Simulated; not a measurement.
# W2Br2, r2SCAN: a self-consistent calculation at fixed positions

Program: an electronic-structure code (development build), plane waves with its own PAW datasets. The cell is a known structure type with other elements put in, at an estimated volume. It was generated, and needn't be a real material.

## Input

Lengths are in Å, energies in eV and positions fractional. Keys for the starting density, mixing and convergence are left out.

```yaml
crystal:
  lattice:
    - [4.221215, 0.0, 0.0]
    - [2.110607, -5.669758, 0.0]
    - [0.0, 0.0, -4.363403]
  atoms:
    - { symbol: W, position: [0.398, 0.204, 0.75] }
    - { symbol: W, position: [0.602, 0.796, 0.25] }
    - { symbol: Br, position: [0.145, 0.71, 0.75] }
    - { symbol: Br, position: [0.855, 0.29, 0.25] }
kpoints:
  mp_grid: { grid: [5, 3, 4], shift: [0.0, 0.0, 0.5] }
magnetization:
  spin_polarized: false
scf:
  occupations: { method: gaussian, width: 0.014 }
  lower_state_search: "off"
hamiltonian:
  pseudopotentials: { kind: paw }
  xc: r2scan
basis:
  ecutwfc: 500
```

## Result

- Free energy: -26371.0036 eV per cell, -6592.7509 eV per atom (its zero depends on the PAW datasets)
- Energy extrapolated to zero smearing: -26371.0036 eV per cell
- Valence electrons: 42
- k-points at the start of the run: 16
- Spin: not polarised

Electrons near each atom are the smooth valence density's integral over a sphere (radii in Å: W 1.40, Br 1.40). The spheres may overlap, only waves up to 11 Å⁻¹ are summed, and the values aren't ionic charges.

| Atom | Electrons |
|---|---|
| W 1 | 11.88 |
| W 2 | 11.88 |
| Br 3 | 6.02 |
| Br 4 | 6.02 |

Long-wave Fourier components of the smooth valence density, as its integral over the cell times exp(-iG·r), in electrons:

| h k l | d, Å | Re | Im |
|---|---|---|---|
| 0 1 0 | 5.670 | 3.95 | 0.00 |
| 1 1 0 | 3.956 | -10.1 | 0.00 |
| 1 0 0 | 3.956 | -10.1 | 0.00 |
| 0 1 1 | 3.458 | 9.21 | 0.00 |
| 0 1 -1 | 3.458 | -9.21 | 0.00 |
| 1 1 1 | 2.931 | -12.7 | 0.00 |
| 1 1 -1 | 2.931 | 12.7 | 0.00 |
| 1 0 1 | 2.931 | 12.7 | 0.00 |
| 1 0 -1 | 2.931 | -12.7 | 0.00 |
| 0 2 0 | 2.835 | -15.4 | 0.00 |
| 1 2 0 | 2.816 | -0.16 | 0.00 |
| 1 -1 0 | 2.816 | -0.15 | 0.00 |
| 0 2 1 | 2.377 | 7.24 | 0.00 |
| 0 2 -1 | 2.377 | -7.24 | 0.00 |

This state isn't known to be the ground state.
